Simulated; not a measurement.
# O2FeDy6, r2SCAN: a self-consistent calculation at fixed positions

Program: an electronic-structure code (development build), plane waves with its own PAW datasets. The cell is a known structure type with other elements put in, then strained and with its atoms displaced. It was generated, and needn't be a real material.

## Input

Lengths are in Å, energies in eV and positions fractional. Keys for the starting density, mixing and convergence are left out.

```yaml
crystal:
  lattice:
    - [3.781772, 6.550148, -0.050747]
    - [-3.858608, 6.59451, -0.034926]
    - [-0.00807, -0.02523, 3.863712]
  atoms:
    - { symbol: O, position: [0.338242, 0.344051, 0.985815] }
    - { symbol: O, position: [0.663764, 0.690557, 0.04709] }
    - { symbol: Fe, position: [0.013469, 0.990946, 0.478211] }
    - { symbol: Dy, position: [0.599475, 0.412072, 0.48748] }
    - { symbol: Dy, position: [0.429402, 0.002246, 0.49508] }
    - { symbol: Dy, position: [0.003808, 0.618066, 0.520382] }
    - { symbol: Dy, position: [0.260451, 0.729455, 0.019226] }
    - { symbol: Dy, position: [0.775955, 0.990144, 0.98752] }
    - { symbol: Dy, position: [0.005423, 0.225988, 0.959262] }
kpoints:
  mp_grid: { grid: [3, 3, 5], shift: [0.5, 0.5, 0.5] }
magnetization:
  spin_polarized: false
scf:
  occupations: { method: gaussian, width: 0.1368 }
  lower_state_search: standard
hamiltonian:
  pseudopotentials: { kind: paw }
  xc: r2scan
basis:
  ecutwfc: 500
```

## Result

- Free energy: -69302.9852 eV per cell, -7700.3317 eV per atom (its zero depends on the PAW datasets)
- Energy extrapolated to zero smearing: -69302.6789 eV per cell
- Valence electrons: 148
- k-points at the start of the run: 23
- Spin: not polarised

Electrons near each atom are the smooth valence density's integral over a sphere (radii in Å: O 0.95, Fe 1.40, Dy 1.40). The spheres may overlap, only waves up to 11 Å⁻¹ are summed, and the values aren't ionic charges.

| Atom | Electrons |
|---|---|
| O 1 | 5.47 |
| O 2 | 5.47 |
| Fe 3 | 16.02 |
| Dy 4 | 17.88 |
| Dy 5 | 17.84 |
| Dy 6 | 17.92 |
| Dy 7 | 18.07 |
| Dy 8 | 18.15 |
| Dy 9 | 18.08 |

Long-wave Fourier components of the smooth valence density, as its integral over the cell times exp(-iG·r), in electrons:

| h k l | d, Å | Re | Im |
|---|---|---|---|
| 0 1 0 | 6.639 | 17.5 | 5.02 |
| 1 0 0 | 6.572 | 15.9 | 0.33 |
| 1 1 0 | 6.572 | 19.7 | 5.10 |
| 0 0 1 | 3.863 | -3.37 | 0.54 |
| 1 -1 0 | 3.820 | -4.02 | 1.05 |
| 1 2 0 | 3.820 | -19.0 | -4.04 |
| 2 1 0 | 3.781 | -2.07 | 2.99 |
| 1 1 -1 | 3.350 | 8.59 | 3.69 |
| 1 0 -1 | 3.345 | 7.88 | -6.92 |
| 0 1 -1 | 3.343 | 0.13 | -0.55 |
| 0 1 1 | 3.335 | 10.1 | -1.34 |
| 0 2 0 | 3.320 | 14.8 | -4.99 |
| 1 0 1 | 3.316 | 6.55 | 4.12 |
| 1 1 1 | 3.312 | 7.35 | -4.34 |

This state isn't known to be the ground state.
